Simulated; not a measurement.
# Ir4Ce2Sn4, r2SCAN: a self-consistent calculation at fixed positions

Program: an electronic-structure code (development build), plane waves with its own PAW datasets. The cell matches entry 1528056 of the Crystallography Open Database, at 0.973 times its volume per atom.

## Input

Lengths are in Å, energies in eV and positions fractional. Keys for the starting density, mixing and convergence are left out.

```yaml
crystal:
  lattice:
    - [4.45785799, 0.0, 0.0]
    - [0.0, 4.45785799, 0.0]
    - [0.0, 0.0, 9.95215063]
  atoms:
    - { symbol: Ir, position: [0.0, 0.5, 0.6391] }
    - { symbol: Ir, position: [0.5, 0.0, 0.3609] }
    - { symbol: Ce, position: [0.0, 0.5, 0.2434] }
    - { symbol: Ce, position: [0.5, 0.0, 0.7566] }
    - { symbol: Sn, position: [0.0, 0.0, 0.5] }
    - { symbol: Sn, position: [0.5, 0.5, 0.5] }
    - { symbol: Ir, position: [0.0, 0.0, 0.0] }
    - { symbol: Ir, position: [0.5, 0.5, 0.0] }
    - { symbol: Sn, position: [0.0, 0.5, 0.894] }
    - { symbol: Sn, position: [0.5, 0.0, 0.106] }
kpoints:
  mp_grid: { grid: [4, 4, 2], shift: [0.5, 0.5, 0.0] }
magnetization:
  spin_polarized: false
scf:
  occupations: { method: fermi_dirac }
  lower_state_search: standard
hamiltonian:
  pseudopotentials: { kind: paw }
  xc: r2scan
basis:
  ecutwfc: 500
```

## Result

- Free energy: -85132.9017 eV per cell, -8513.2902 eV per atom (its zero depends on the PAW datasets)
- Energy extrapolated to zero smearing: -85132.6713 eV per cell
- Valence electrons: 148
- k-points at the start of the run: 6
- Spin: not polarised

Electrons near each atom are the smooth valence density's integral over a sphere (radii in Å: Ir 1.40, Ce 1.40, Sn 1.40). The spheres may overlap, only waves up to 11 Å⁻¹ are summed, and the values aren't ionic charges.

| Atom | Electrons |
|---|---|
| Ir 1 | 16.26 |
| Ir 2 | 16.26 |
| Ce 3 | 9.25 |
| Ce 4 | 9.25 |
| Sn 5 | 12.60 |
| Sn 6 | 12.60 |
| Ir 7 | 16.43 |
| Ir 8 | 16.43 |
| Sn 9 | 13.01 |
| Sn 10 | 13.01 |

Long-wave Fourier components of the smooth valence density, as its integral over the cell times exp(-iG·r), in electrons:

| h k l | d, Å | Re | Im |
|---|---|---|---|
| 0 0 1 | 9.952 | 6.81 | 0.00 |
| 0 0 2 | 4.976 | 34.2 | 0.00 |
| 0 1 1 | 4.068 | 0.00 | -18.4 |
| 0 1 -1 | 4.068 | 0.00 | 18.4 |
| 1 0 1 | 4.068 | 0.00 | 18.4 |
| 1 0 -1 | 4.068 | 0.00 | -18.4 |
| 0 1 2 | 3.320 | 0.00 | 5.34 |
| 0 1 -2 | 3.320 | 0.00 | -5.34 |
| 1 0 2 | 3.320 | 0.00 | -5.34 |
| 1 0 -2 | 3.320 | 0.00 | 5.34 |
| 0 0 3 | 3.317 | 14.7 | 0.00 |
| 1 1 0 | 3.152 | -9.60 | 0.00 |
| 1 -1 0 | 3.152 | -9.60 | 0.00 |
| 1 1 1 | 3.005 | 3.41 | 0.00 |

This state isn't known to be the ground state.
